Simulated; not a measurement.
# I2Cd4, r2SCAN: a self-consistent calculation at fixed positions

Program: an electronic-structure code (development build), plane waves with its own PAW datasets. The cell is a known structure type with other elements put in, then strained and with its atoms displaced. It was generated, and needn't be a real material.

## Input

Lengths are in Å, energies in eV and positions fractional. Keys for the starting density, mixing and convergence are left out.

```yaml
crystal:
  lattice:
    - [-0.085863, 4.855717, 4.825212]
    - [4.741721, -0.023245, 4.762593]
    - [4.71197, 4.763348, 0.006506]
  atoms:
    - { symbol: I, position: [0.987581, 0.008335, 0.013574] }
    - { symbol: I, position: [0.243322, 0.276756, 0.239545] }
    - { symbol: Cd, position: [0.664126, 0.649841, 0.596501] }
    - { symbol: Cd, position: [0.171791, 0.614162, 0.606073] }
    - { symbol: Cd, position: [0.624753, 0.638215, 0.110576] }
    - { symbol: Cd, position: [0.633196, 0.154538, 0.592395] }
kpoints:
  mp_grid: { grid: [3, 3, 4], shift: [0.5, 0.0, 0.0] }
magnetization:
  spin_polarized: false
scf:
  occupations: { method: gaussian, width: 0.0388 }
  lower_state_search: "off"
hamiltonian:
  pseudopotentials: { kind: paw }
  xc: r2scan
basis:
  ecutwfc: 500
```

## Result

- Free energy: -48127.8953 eV per cell, -8021.3159 eV per atom (its zero depends on the PAW datasets)
- Energy extrapolated to zero smearing: -48127.8927 eV per cell
- Valence electrons: 114
- k-points at the start of the run: 19
- Spin: not polarised

Electrons near each atom are the smooth valence density's integral over a sphere (radii in Å: I 1.40, Cd 1.40). The spheres may overlap, only waves up to 11 Å⁻¹ are summed, and the values aren't ionic charges.

| Atom | Electrons |
|---|---|
| I 1 | 15.02 |
| I 2 | 15.01 |
| Cd 3 | 18.49 |
| Cd 4 | 18.52 |
| Cd 5 | 18.51 |
| Cd 6 | 18.52 |

Long-wave Fourier components of the smooth valence density, as its integral over the cell times exp(-iG·r), in electrons:

| h k l | d, Å | Re | Im |
|---|---|---|---|
| 1 0 0 | 5.628 | -9.84 | 11.6 |
| 0 1 0 | 5.531 | -12.9 | 9.53 |
| 1 1 1 | 5.495 | -8.52 | -12.5 |
| 0 0 1 | 5.486 | -13.9 | 3.54 |
| 1 0 1 | 4.820 | 2.91 | -1.64 |
| 1 1 0 | 4.790 | -0.12 | 2.58 |
| 0 1 1 | 4.769 | 3.00 | -0.18 |
| 1 -1 0 | 3.431 | 23.2 | 6.95 |
| 2 1 1 | 3.422 | 25.2 | 11.2 |
| 1 0 -1 | 3.399 | 21.8 | -0.96 |
| 0 1 -1 | 3.374 | 22.5 | 0.29 |
| 1 2 1 | 3.360 | 23.3 | 3.08 |
| 1 1 2 | 3.350 | 22.0 | 0.34 |
| 2 0 1 | 2.936 | 32.6 | 20.7 |

This state isn't known to be the ground state.
